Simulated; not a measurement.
# O4CaSbLi2, PBE: a self-consistent calculation at fixed positions

Program: an electronic-structure code (development build), plane waves with its own PAW datasets. The cell is a known structure type with other elements put in, then strained and with its atoms displaced. It was generated, and needn't be a real material.

## Input

Lengths are in Å, energies in eV and positions fractional. Keys for the starting density, mixing and convergence are left out.

```yaml
crystal:
  lattice:
    - [-2.63989, 2.639884, 3.387124]
    - [2.639796, -2.640132, 3.387244]
    - [2.639595, 2.639837, -3.387317]
  atoms:
    - { symbol: O, position: [0.349052, 0.350896, 0.396298] }
    - { symbol: O, position: [0.650809, 0.05461, 0.00483] }
    - { symbol: O, position: [0.94574, 0.953069, 0.602747] }
    - { symbol: O, position: [0.046109, 0.648977, 0.995422] }
    - { symbol: Ca, position: [0.51718, 0.501929, 0.007619] }
    - { symbol: Sb, position: [0.001716, 0.003513, 0.00587] }
    - { symbol: Li, position: [0.761631, 0.262061, 0.505297] }
    - { symbol: Li, position: [0.247372, 0.753418, 0.503597] }
kpoints:
  mp_grid: { grid: [4, 4, 5], shift: [0.0, 0.0, 0.0] }
magnetization:
  spin_polarized: false
scf:
  occupations: { method: fermi_dirac }
  lower_state_search: "off"
hamiltonian:
  pseudopotentials: { kind: paw }
  xc: pbe
basis:
  ecutwfc: 420
```

## Result

- Free energy: -10983.5695 eV per cell, -1372.9462 eV per atom (its zero depends on the PAW datasets)
- Energy extrapolated to zero smearing: -10983.5386 eV per cell
- Valence electrons: 55
- k-points at the start of the run: 42
- Spin: not polarised

Electrons near each atom are the smooth valence density's integral over a sphere (radii in Å: O 0.95, Ca 1.40, Sb 1.40, Li 1.40). The spheres may overlap, only waves up to 11 Å⁻¹ are summed, and the values aren't ionic charges.

| Atom | Electrons |
|---|---|
| O 1 | 5.83 |
| O 2 | 5.82 |
| O 3 | 5.81 |
| O 4 | 5.82 |
| Ca 5 | 8.46 |
| Sb 6 | 14.99 |
| Li 7 | 3.51 |
| Li 8 | 3.39 |

Long-wave Fourier components of the smooth valence density, as its integral over the cell times exp(-iG·r), in electrons:

| h k l | d, Å | Re | Im |
|---|---|---|---|
| 0 1 -1 | 4.165 | 7.90 | -0.15 |
| 1 0 -1 | 4.164 | 7.60 | 0.38 |
| 1 0 0 | 4.164 | 7.94 | 0.90 |
| 0 1 0 | 4.164 | 7.48 | -0.39 |
| 1 -1 0 | 3.733 | 14.5 | -0.48 |
| 0 0 1 | 3.733 | 14.6 | -0.61 |
| 1 1 -1 | 3.387 | 5.67 | -0.21 |
| 1 -1 1 | 2.640 | 3.06 | -1.30 |
| 1 -1 -1 | 2.640 | 2.97 | -0.01 |
| 0 2 -1 | 2.509 | 14.9 | -13.9 |
| 1 1 -2 | 2.509 | 15.2 | 13.6 |
| 2 0 -1 | 2.509 | 15.6 | -14.5 |
| 1 1 0 | 2.508 | 15.2 | 12.6 |
| 1 -2 1 | 2.230 | 0.23 | 6.84 |

This state isn't known to be the ground state.
